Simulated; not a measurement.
# La2Te2Si2, PBE: a self-consistent calculation at fixed positions

Program: an electronic-structure code (development build), plane waves with its own PAW datasets. The cell is a known structure type with other elements put in, then strained and with its atoms displaced. It was generated, and needn't be a real material.

## Input

Lengths are in Å, energies in eV and positions fractional. Keys for the starting density, mixing and convergence are left out.

```yaml
crystal:
  lattice:
    - [4.560372, 0.012627, -0.044488]
    - [0.012627, 4.588358, -0.030344]
    - [-0.100224, -0.068359, 10.367894]
  atoms:
    - { symbol: La, position: [0.017278, 0.508671, 0.282589] }
    - { symbol: La, position: [0.505649, 0.965862, 0.730119] }
    - { symbol: Te, position: [0.012796, 0.488726, 0.637926] }
    - { symbol: Te, position: [0.479764, 0.992138, 0.366234] }
    - { symbol: Si, position: [0.01475, 0.011373, 0.001333] }
    - { symbol: Si, position: [0.503131, 0.540809, 0.998289] }
kpoints:
  mp_grid: { grid: [4, 4, 2], shift: [0.5, 0.0, 0.0] }
magnetization:
  spin_polarized: false
scf:
  occupations: { method: fermi_dirac }
  lower_state_search: "off"
hamiltonian:
  pseudopotentials: { kind: paw }
  xc: pbe
basis:
  ecutwfc: 420
```

## Result

- Free energy: -27734.9619 eV per cell, -4622.4937 eV per atom (its zero depends on the PAW datasets)
- Energy extrapolated to zero smearing: -27734.8699 eV per cell
- Valence electrons: 62
- k-points at the start of the run: 16
- Spin: not polarised

Electrons near each atom are the smooth valence density's integral over a sphere (radii in Å: La 1.40, Te 1.40, Si 1.40). The spheres may overlap, only waves up to 11 Å⁻¹ are summed, and the values aren't ionic charges.

| Atom | Electrons |
|---|---|
| La 1 | 8.07 |
| La 2 | 8.07 |
| Te 3 | 14.13 |
| Te 4 | 14.14 |
| Si 5 | 2.70 |
| Si 6 | 2.70 |

Long-wave Fourier components of the smooth valence density, as its integral over the cell times exp(-iG·r), in electrons:

| h k l | d, Å | Re | Im |
|---|---|---|---|
| 0 0 1 | 10.366 | -16.0 | 0.41 |
| 0 0 2 | 5.183 | -12.3 | 1.22 |
| 0 1 0 | 4.588 | -0.05 | 1.98 |
| 1 0 0 | 4.560 | 0.01 | -3.27 |
| 0 1 -1 | 4.216 | 0.23 | 6.43 |
| 1 0 -1 | 4.204 | 0.99 | -4.26 |
| 0 1 1 | 4.175 | 0.41 | -5.85 |
| 1 0 1 | 4.144 | -1.56 | 7.50 |
| 0 1 -2 | 3.458 | 1.58 | -18.6 |
| 1 0 -2 | 3.457 | -1.04 | 18.2 |
| 0 0 3 | 3.455 | 24.9 | -1.23 |
| 0 1 2 | 3.413 | -0.72 | 16.6 |
| 1 0 2 | 3.391 | 0.48 | -16.9 |
| 1 1 0 | 3.243 | -26.3 | -2.29 |

This state isn't known to be the ground state.
